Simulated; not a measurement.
# Mn, B3LYP: a self-consistent calculation at fixed positions

Program: an electronic-structure code (development build), plane waves with its own PAW datasets. The system is an isolated atom, molecule or cluster in a periodic box.

## Input

Lengths are in Å, energies in eV and positions fractional. Keys for the starting density, mixing and convergence are left out.

```yaml
crystal:
  lattice:
    - [10.524752, 0.0, 0.0]
    - [0.0, 11.055432, 0.0]
    - [0.0, 0.0, 11.06063]
  atoms:
    - { symbol: Mn, position: [0.5, 0.5, 0.5], spin: 5.0 }
kpoints:
  mp_grid: { grid: [1, 1, 1], shift: [0, 0, 0] }
magnetization:
  spin_polarized: true
scf:
  occupations: { method: fermi_dirac }
hamiltonian:
  pseudopotentials: { kind: paw }
  xc: b3lyp
basis:
  ecutwfc: 420
```

## Result

- Free energy: -3902.5216 eV per cell, -3902.5216 eV per atom (its zero depends on the PAW datasets)
- Energy extrapolated to zero smearing: -3902.5216 eV per cell
- Valence electrons: 15
- k-points at the start of the run: 1
- Spin: collinear
- Total spin moment of the cell: about 5.0 μB

Electrons near each atom are the smooth valence density's integral over a sphere (radii in Å: Mn 1.40). The spheres may overlap, only waves up to 11 Å⁻¹ are summed, and the values aren't ionic charges. The spin moments are the program's own, from other spheres that don't overlap.

| Atom | Electrons | Spin moment, μB |
|---|---|---|
| Mn 1 | 13.54 | 5.00 |

Long-wave Fourier components of the smooth valence density, as its integral over the cell times exp(-iG·r), in electrons:

| h k l | d, Å | Re | Im |
|---|---|---|---|
| 0 0 1 | 11.061 | -14.4 | 0.00 |
| 0 1 0 | 11.055 | -14.4 | 0.00 |
| 1 0 0 | 10.525 | -14.4 | 0.00 |
| 0 1 1 | 7.819 | 13.9 | 0.00 |
| 0 1 -1 | 7.819 | 13.9 | 0.00 |
| 1 0 1 | 7.625 | 13.9 | 0.00 |
| 1 0 -1 | 7.625 | 13.9 | 0.00 |
| 1 1 0 | 7.623 | 13.9 | 0.00 |
| 1 -1 0 | 7.623 | 13.9 | 0.00 |
| 1 1 1 | 6.277 | -13.4 | 0.00 |
| 1 1 -1 | 6.277 | -13.4 | 0.00 |
| 1 -1 1 | 6.277 | -13.4 | 0.00 |
| 1 -1 -1 | 6.277 | -13.4 | 0.00 |
| 0 0 2 | 5.530 | 13.0 | 0.00 |

This state isn't known to be the ground state.
